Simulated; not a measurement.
# Sr2H2I2, a composed functional: a self-consistent calculation at fixed positions

Program: an electronic-structure code (development build), plane waves with its own PAW datasets. The cell matches entry 9009184 of the Crystallography Open Database, at 1.046 times its volume per atom.

## Input

Lengths are in Å, energies in eV and positions fractional. Keys for the starting density, mixing and convergence are left out.

```yaml
crystal:
  lattice:
    - [4.437437, 0.0, 0.0]
    - [0.0, 4.437437, 0.0]
    - [0.0, 0.0, 8.578435]
  atoms:
    - { symbol: Sr, position: [0.0, 0.5, 0.2] }
    - { symbol: Sr, position: [0.5, 0.0, 0.8] }
    - { symbol: H, position: [0.0, 0.0, 0.0] }
    - { symbol: H, position: [0.5, 0.5, 0.0] }
    - { symbol: I, position: [0.0, 0.5, 0.7] }
    - { symbol: I, position: [0.5, 0.0, 0.3] }
kpoints:
  mp_grid: { grid: [4, 4, 2], shift: [0.0, 0.0, 0.0] }
magnetization:
  spin_polarized: false
scf:
  occupations: { method: fermi_dirac, width: 0.0198 }
  lower_state_search: "off"
hamiltonian:
  pseudopotentials: { kind: paw }
  xc:
    exchange: { pbe: { weight: 1.0, kappa: 0.592, mu: 0.2688 } }
    correlation: lda
basis:
  ecutwfc: 420
```

## Result

- Free energy: -22476.9787 eV per cell, -3746.1631 eV per atom (its zero depends on the PAW datasets)
- Energy extrapolated to zero smearing: -22476.9787 eV per cell
- Valence electrons: 56
- k-points at the start of the run: 12
- Spin: not polarised

Electrons near each atom are the smooth valence density's integral over a sphere (radii in Å: Sr 1.40, H 0.66, I 1.40). The spheres may overlap, only waves up to 11 Å⁻¹ are summed, and the values aren't ionic charges.

| Atom | Electrons |
|---|---|
| Sr 1 | 7.98 |
| Sr 2 | 7.98 |
| H 3 | 0.64 |
| H 4 | 0.64 |
| I 5 | 15.23 |
| I 6 | 15.23 |

Long-wave Fourier components of the smooth valence density, as its integral over the cell times exp(-iG·r), in electrons:

| h k l | d, Å | Re | Im |
|---|---|---|---|
| 0 0 1 | 8.578 | -2.21 | 0.00 |
| 0 0 2 | 4.289 | -29.2 | 0.00 |
| 0 1 1 | 3.941 | 0.00 | -12.2 |
| 0 1 -1 | 3.941 | 0.00 | 12.2 |
| 1 0 1 | 3.941 | 0.00 | 12.2 |
| 1 0 -1 | 3.941 | 0.00 | -12.2 |
| 1 1 0 | 3.138 | -29.1 | 0.00 |
| 1 -1 0 | 3.138 | -29.1 | 0.00 |
| 0 1 2 | 3.084 | 0.00 | 17.9 |
| 0 1 -2 | 3.084 | 0.00 | -17.9 |
| 1 0 2 | 3.084 | 0.00 | -17.9 |
| 1 0 -2 | 3.084 | 0.00 | 17.9 |
| 1 1 1 | 2.947 | 5.05 | 0.00 |
| 1 1 -1 | 2.947 | 5.05 | 0.00 |

This state isn't known to be the ground state.
